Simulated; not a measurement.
# AuS2, a composed functional: a self-consistent calculation at fixed positions

Program: an electronic-structure code (development build), plane waves with its own PAW datasets. The system is an isolated atom, molecule or cluster in a periodic box.

## Input

Lengths are in Å, energies in eV and positions fractional. Keys for the starting density, mixing and convergence are left out.

```yaml
crystal:
  lattice:
    - [13.270989, 0.0, 0.0]
    - [0.0, 13.270989, 0.0]
    - [0.0, 0.0, 13.270989]
  atoms:
    - { symbol: Au, position: [0.5, 0.5, 0.5] }
    - { symbol: S, position: [0.343028771, 0.5, 0.375274825] }
    - { symbol: S, position: [0.656971229, 0.5, 0.375274825] }
kpoints:
  mp_grid: { grid: [1, 1, 1], shift: [0.0, 0.0, 0.0] }
magnetization:
  spin_polarized: false
scf:
  occupations: { method: fermi_dirac, width: 0.076 }
  lower_state_search: "off"
hamiltonian:
  pseudopotentials: { kind: paw }
  xc: { exchange: r2scan, correlation: pbesol }
basis:
  ecutwfc: 500
```

## Result

- Free energy: -14987.1085 eV per cell, -4995.7028 eV per atom (its zero depends on the PAW datasets)
- Energy extrapolated to zero smearing: -14986.9911 eV per cell
- Valence electrons: 31
- k-points at the start of the run: 1
- Spin: not polarised

Electrons near each atom are the smooth valence density's integral over a sphere (radii in Å: Au 1.40, S 1.32). The spheres may overlap, only waves up to 11 Å⁻¹ are summed, and the values aren't ionic charges.

| Atom | Electrons |
|---|---|
| Au 1 | 17.48 |
| S 2 | 4.83 |
| S 3 | 4.83 |

Long-wave Fourier components of the smooth valence density, as its integral over the cell times exp(-iG·r), in electrons:

| h k l | d, Å | Re | Im |
|---|---|---|---|
| 0 0 1 | 13.271 | -26.5 | -8.30 |
| 0 1 0 | 13.271 | -29.9 | 0.00 |
| 1 0 0 | 13.271 | -24.8 | 0.00 |
| 0 1 1 | 9.384 | 25.7 | 7.90 |
| 0 1 -1 | 9.384 | 25.7 | -7.90 |
| 1 0 1 | 9.384 | 22.2 | 4.48 |
| 1 0 -1 | 9.384 | 22.2 | -4.48 |
| 1 1 0 | 9.384 | 24.0 | 0.00 |
| 1 -1 0 | 9.384 | 24.0 | 0.00 |
| 1 1 1 | 7.662 | -21.5 | -4.26 |
| 1 1 -1 | 7.662 | -21.5 | 4.26 |
| 1 -1 1 | 7.662 | -21.5 | -4.26 |
| 1 -1 -1 | 7.662 | -21.5 | 4.26 |
| 0 0 2 | 6.636 | 17.0 | 10.2 |

This state isn't known to be the ground state.
